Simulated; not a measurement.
# Fe2N2O6, a composed functional: a self-consistent calculation at fixed positions

Program: an electronic-structure code (development build), plane waves with its own PAW datasets. The cell is a known structure type with other elements put in, at an estimated volume. It was generated, and needn't be a real material.

## Input

Lengths are in Å, energies in eV and positions fractional. Keys for the starting density, mixing and convergence are left out.

```yaml
crystal:
  lattice:
    - [2.34091856, 4.0545766, 0.0]
    - [-2.34091856, 4.0545766, 0.0]
    - [0.0, -2.70305469, 5.12258394]
  atoms:
    - { symbol: Fe, position: [0.0, 0.0, 0.0] }
    - { symbol: Fe, position: [0.5, 0.5, 0.5] }
    - { symbol: "N", position: [0.25, 0.25, 0.75] }
    - { symbol: "N", position: [0.75, 0.75, 0.25] }
    - { symbol: O, position: [0.52427, 0.97573, 0.75] }
    - { symbol: O, position: [0.25, 0.52427, 0.75] }
    - { symbol: O, position: [0.97573, 0.25, 0.75] }
    - { symbol: O, position: [0.47573, 0.02427, 0.25] }
    - { symbol: O, position: [0.75, 0.47573, 0.25] }
    - { symbol: O, position: [0.02427, 0.75, 0.25] }
kpoints:
  mp_grid: { grid: [5, 5, 4], shift: [0.5, 0.5, 0.0] }
magnetization:
  spin_polarized: false
scf:
  occupations: { method: fermi_dirac }
  lower_state_search: "off"
hamiltonian:
  pseudopotentials: { kind: paw }
  xc: { exchange: { slater: 0.56, b88: 0.44 }, correlation: pbe }
basis:
  ecutwfc: 420
```

## Result

- Free energy: -12944.6448 eV per cell, -1294.4645 eV per atom (its zero depends on the PAW datasets)
- Energy extrapolated to zero smearing: -12944.4744 eV per cell
- Valence electrons: 78
- k-points at the start of the run: 33
- Spin: not polarised

Electrons near each atom are the smooth valence density's integral over a sphere (radii in Å: Fe 1.40, N 1.02, O 0.95). The spheres may overlap, only waves up to 11 Å⁻¹ are summed, and the values aren't ionic charges.

| Atom | Electrons |
|---|---|
| Fe 1 | 15.53 |
| Fe 2 | 15.53 |
| N 3 | 6.48 |
| N 4 | 6.48 |
| O 5 | 5.91 |
| O 6 | 5.91 |
| O 7 | 5.91 |
| O 8 | 5.91 |
| O 9 | 5.91 |
| O 10 | 5.91 |

Long-wave Fourier components of the smooth valence density, as its integral over the cell times exp(-iG·r), in electrons:

| h k l | d, Å | Re | Im |
|---|---|---|---|
| 0 1 -1 | 3.586 | 11.4 | 0.00 |
| 1 0 -1 | 3.586 | 11.4 | 0.00 |
| 1 1 0 | 3.586 | 11.4 | 0.00 |
| 0 1 1 | 2.789 | 33.0 | 0.00 |
| 1 0 1 | 2.789 | 33.0 | 0.00 |
| 1 1 -2 | 2.789 | 33.0 | 0.00 |
| 0 0 2 | 2.561 | -7.38 | 0.00 |
| 1 -1 0 | 2.341 | 15.0 | 0.00 |
| 1 2 -1 | 2.341 | 15.0 | 0.00 |
| 2 1 -1 | 2.341 | 15.0 | 0.00 |
| 1 -1 1 | 2.129 | -14.6 | 0.00 |
| 1 -1 -1 | 2.129 | 14.6 | 0.00 |
| 1 2 0 | 2.129 | -14.6 | 0.00 |
| 1 2 -2 | 2.129 | 14.6 | 0.00 |

This state isn't known to be the ground state.
